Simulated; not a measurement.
# TbO4BrBi2, r2SCAN: a self-consistent calculation at fixed positions

Program: an electronic-structure code (development build), plane waves with its own PAW datasets. The cell is strained, with displaced atoms. It was generated, and needn't be a real material.

## Input

Lengths are in Å, energies in eV and positions fractional. Keys for the starting density, mixing and convergence are left out.

```yaml
crystal:
  lattice:
    - [3.880911, 0.044361, -0.042195]
    - [0.044361, 4.002573, -0.075038]
    - [-0.09958, -0.177092, 9.340186]
  atoms:
    - { symbol: Tb, position: [0.999531, 0.007225, 0.001084] }
    - { symbol: O, position: [0.501268, 0.019497, 0.856387] }
    - { symbol: O, position: [0.002212, 0.49434, 0.844674] }
    - { symbol: O, position: [0.50814, 0.992863, 0.147326] }
    - { symbol: O, position: [0.980804, 0.530003, 0.159682] }
    - { symbol: Br, position: [0.006945, 0.982627, 0.502412] }
    - { symbol: Bi, position: [0.492143, 0.492468, 0.726687] }
    - { symbol: Bi, position: [0.50004, 0.510159, 0.2799] }
kpoints:
  mp_grid: { grid: [5, 5, 2], shift: [0.5, 0.5, 0.0] }
magnetization:
  spin_polarized: false
scf:
  occupations: { method: fermi_dirac }
  lower_state_search: standard
hamiltonian:
  pseudopotentials: { kind: paw }
  xc: r2scan
total_charge: -2
basis:
  ecutwfc: 500
```

## Result

- Free energy: -39823.6044 eV per cell, -4977.9506 eV per atom (its zero depends on the PAW datasets)
- Energy extrapolated to zero smearing: -39823.4873 eV per cell
- Valence electrons: 82
- k-points at the start of the run: 26
- Spin: not polarised

Electrons near each atom are the smooth valence density's integral over a sphere (radii in Å: Tb 1.40, O 0.95, Br 1.40, Bi 1.40). The spheres may overlap, only waves up to 11 Å⁻¹ are summed, and the values aren't ionic charges.

| Atom | Electrons |
|---|---|
| Tb 1 | 16.98 |
| O 2 | 5.73 |
| O 3 | 5.74 |
| O 4 | 5.72 |
| O 5 | 5.73 |
| Br 6 | 6.22 |
| Bi 7 | 12.90 |
| Bi 8 | 12.88 |

Long-wave Fourier components of the smooth valence density, as its integral over the cell times exp(-iG·r), in electrons:

| h k l | d, Å | Re | Im |
|---|---|---|---|
| 0 0 1 | 9.334 | 20.4 | -0.11 |
| 0 0 2 | 4.667 | -7.95 | 0.68 |
| 0 1 0 | 4.000 | -1.71 | 0.38 |
| 1 0 0 | 3.880 | -1.86 | 0.23 |
| 0 1 -1 | 3.727 | 10.8 | -0.72 |
| 0 1 1 | 3.628 | 15.9 | -1.11 |
| 1 0 -1 | 3.609 | 10.8 | 0.81 |
| 1 0 1 | 3.556 | 13.1 | 0.66 |
| 0 0 3 | 3.111 | -0.96 | 0.09 |
| 0 1 -2 | 3.095 | 30.1 | 0.46 |
| 1 0 -2 | 3.014 | 27.6 | 0.81 |
| 0 1 2 | 2.982 | 31.8 | -1.57 |
| 1 0 2 | 2.953 | 28.3 | -0.77 |
| 1 1 0 | 2.816 | 10.9 | 0.75 |

This state isn't known to be the ground state.
